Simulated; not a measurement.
# Cd4Cu2Ho2, a composed functional: a self-consistent calculation at fixed positions

Program: an electronic-structure code (development build), plane waves with its own PAW datasets. The cell is a known structure type with other elements put in, then strained and with its atoms displaced. It was generated, and needn't be a real material.

## Input

Lengths are in Å, energies in eV and positions fractional. Keys for the starting density, mixing and convergence are left out.

```yaml
crystal:
  lattice:
    - [3.638199, 5.275722, 0.159621]
    - [3.468376, -5.16265, -0.058464]
    - [-0.063727, -0.091477, -4.609862]
  atoms:
    - { symbol: Cd, position: [0.624962, 0.818596, 0.762426] }
    - { symbol: Cd, position: [0.38234, 0.199033, 0.234958] }
    - { symbol: Cd, position: [0.813405, 0.608634, 0.263033] }
    - { symbol: Cd, position: [0.165033, 0.367381, 0.756666] }
    - { symbol: Cu, position: [0.669243, 0.32383, 0.745182] }
    - { symbol: Cu, position: [0.291098, 0.661956, 0.236916] }
    - { symbol: Ho, position: [0.128742, 0.865957, 0.776791] }
    - { symbol: Ho, position: [0.868464, 0.135162, 0.258138] }
kpoints:
  mp_grid: { grid: [3, 3, 4], shift: [0.0, 0.5, 0.5] }
magnetization:
  spin_polarized: false
scf:
  occupations: { method: fermi_dirac }
  lower_state_search: "off"
hamiltonian:
  pseudopotentials: { kind: paw }
  xc:
    exchange: { pbe: { weight: 1.0, kappa: 0.682, mu: 0.24 } }
    correlation: pbe
basis:
  ecutwfc: 420
```

## Result

- Free energy: -69009.3103 eV per cell, -8626.1638 eV per atom (its zero depends on the PAW datasets)
- Energy extrapolated to zero smearing: -69008.5901 eV per cell
- Valence electrons: 160
- k-points at the start of the run: 18
- Spin: not polarised

Electrons near each atom are the smooth valence density's integral over a sphere (radii in Å: Cd 1.40, Cu 1.40, Ho 1.40). The spheres may overlap, only waves up to 11 Å⁻¹ are summed, and the values aren't ionic charges.

| Atom | Electrons |
|---|---|
| Cd 1 | 18.81 |
| Cd 2 | 18.84 |
| Cd 3 | 18.84 |
| Cd 4 | 18.87 |
| Cu 5 | 18.31 |
| Cu 6 | 18.30 |
| Ho 7 | 19.00 |
| Ho 8 | 19.02 |

Long-wave Fourier components of the smooth valence density, as its integral over the cell times exp(-iG·r), in electrons:

| h k l | d, Å | Re | Im |
|---|---|---|---|
| 1 0 0 | 5.957 | 2.25 | 0.27 |
| 0 1 0 | 5.786 | -5.58 | -3.52 |
| 1 -1 0 | 5.214 | -1.92 | -1.43 |
| 0 0 1 | 4.606 | 5.07 | -0.11 |
| 1 0 -1 | 3.727 | -0.20 | -4.69 |
| 0 1 1 | 3.604 | -0.19 | 6.73 |
| 0 1 -1 | 3.603 | 4.58 | -1.73 |
| 1 0 1 | 3.566 | -1.84 | -7.14 |
| 1 1 0 | 3.551 | 5.91 | 3.49 |
| 1 -1 -1 | 3.523 | 2.14 | -2.02 |
| 1 -1 1 | 3.385 | -1.82 | 1.26 |
| 2 -1 0 | 3.162 | 7.75 | 6.75 |
| 1 -2 0 | 3.084 | 10.4 | 5.05 |
| 2 0 0 | 2.979 | -36.6 | -7.43 |

This state isn't known to be the ground state.
